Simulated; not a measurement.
# S8Tl6Ta2, PBE: a self-consistent calculation at fixed positions

Program: an electronic-structure code (development build), plane waves with its own PAW datasets. The cell is a slab in vacuum. It was generated, and needn't be a real material.

## Input

Lengths are in Å, energies in eV and positions fractional. Keys for the starting density, mixing and convergence are left out.

```yaml
crystal:
  lattice:
    - [6.77783, 0.0, 0.0]
    - [2.389329, 6.173246, 0.0]
    - [0.0, 0.0, 20.12625]
  atoms:
    - { symbol: S, position: [0.821203, 0.534282, 0.229239] }
    - { symbol: S, position: [0.323163, 0.031209, 0.501654] }
    - { symbol: S, position: [0.271792, 0.746244, 0.134714] }
    - { symbol: S, position: [0.793523, 0.208346, 0.411565] }
    - { symbol: S, position: [0.458642, 0.217626, 0.229626] }
    - { symbol: S, position: [0.976257, 0.681888, 0.513993] }
    - { symbol: S, position: [0.768162, 0.23285, 0.052823] }
    - { symbol: S, position: [0.277466, 0.729021, 0.338213] }
    - { symbol: Tl, position: [0.687934, 0.816557, 0.085802] }
    - { symbol: Tl, position: [0.216624, 0.301416, 0.370247] }
    - { symbol: Tl, position: [0.157636, 0.312642, 0.096198] }
    - { symbol: Tl, position: [0.728697, 0.769751, 0.370789] }
    - { symbol: Tl, position: [0.937324, 0.045223, 0.221571] }
    - { symbol: Tl, position: [0.495473, 0.531352, 0.518747] }
    - { symbol: Ta, position: [0.445376, 0.560161, 0.230556] }
    - { symbol: Ta, position: [0.986424, 0.999584, 0.510115] }
kpoints:
  mp_grid: { grid: [3, 3, 1], shift: [0.5, 0.5, 0.0] }
magnetization:
  spin_polarized: false
scf:
  occupations: { method: fermi_dirac }
  lower_state_search: "off"
hamiltonian:
  pseudopotentials: { kind: paw }
  xc: pbe
basis:
  ecutwfc: 420
```

## Result

- Free energy: -95750.7145 eV per cell, -5984.4197 eV per atom (its zero depends on the PAW datasets)
- Energy extrapolated to zero smearing: -95750.5692 eV per cell
- Valence electrons: 152
- k-points at the start of the run: 5
- Spin: not polarised

Electrons near each atom are the smooth valence density's integral over a sphere (radii in Å: S 1.32, Tl 1.40, Ta 1.40). The spheres may overlap, only waves up to 11 Å⁻¹ are summed, and the values aren't ionic charges.

| Atom | Electrons |
|---|---|
| S 1 | 5.20 |
| S 2 | 5.24 |
| S 3 | 5.28 |
| S 4 | 5.18 |
| S 5 | 5.37 |
| S 6 | 5.47 |
| S 7 | 4.99 |
| S 8 | 5.19 |
| Tl 9 | 11.11 |
| Tl 10 | 11.14 |
| Tl 11 | 11.12 |
| Tl 12 | 11.13 |
| Tl 13 | 11.17 |
| Tl 14 | 11.11 |
| Ta 15 | 11.16 |
| Ta 16 | 11.22 |

Long-wave Fourier components of the smooth valence density, as its integral over the cell times exp(-iG·r), in electrons:

| h k l | d, Å | Re | Im |
|---|---|---|---|
| 0 0 1 | 20.126 | -26.4 | -80.9 |
| 0 0 2 | 10.063 | 13.4 | -12.1 |
| 0 0 3 | 6.709 | -26.8 | -12.5 |
| 1 0 0 | 6.321 | 2.89 | 1.74 |
| 0 1 0 | 6.173 | -1.28 | 3.18 |
| 1 0 1 | 6.030 | -2.02 | 5.97 |
| 1 0 -1 | 6.030 | -2.17 | 4.03 |
| 0 1 1 | 5.902 | -1.40 | -2.25 |
| 0 1 -1 | 5.902 | -1.29 | -10.4 |
| 1 1 0 | 5.524 | 8.29 | -0.72 |
| 1 0 2 | 5.353 | 6.61 | 3.26 |
| 1 0 -2 | 5.353 | 6.62 | 3.84 |
| 1 1 1 | 5.327 | -13.5 | -0.71 |
| 1 1 -1 | 5.327 | -14.2 | -2.10 |

This state isn't known to be the ground state.
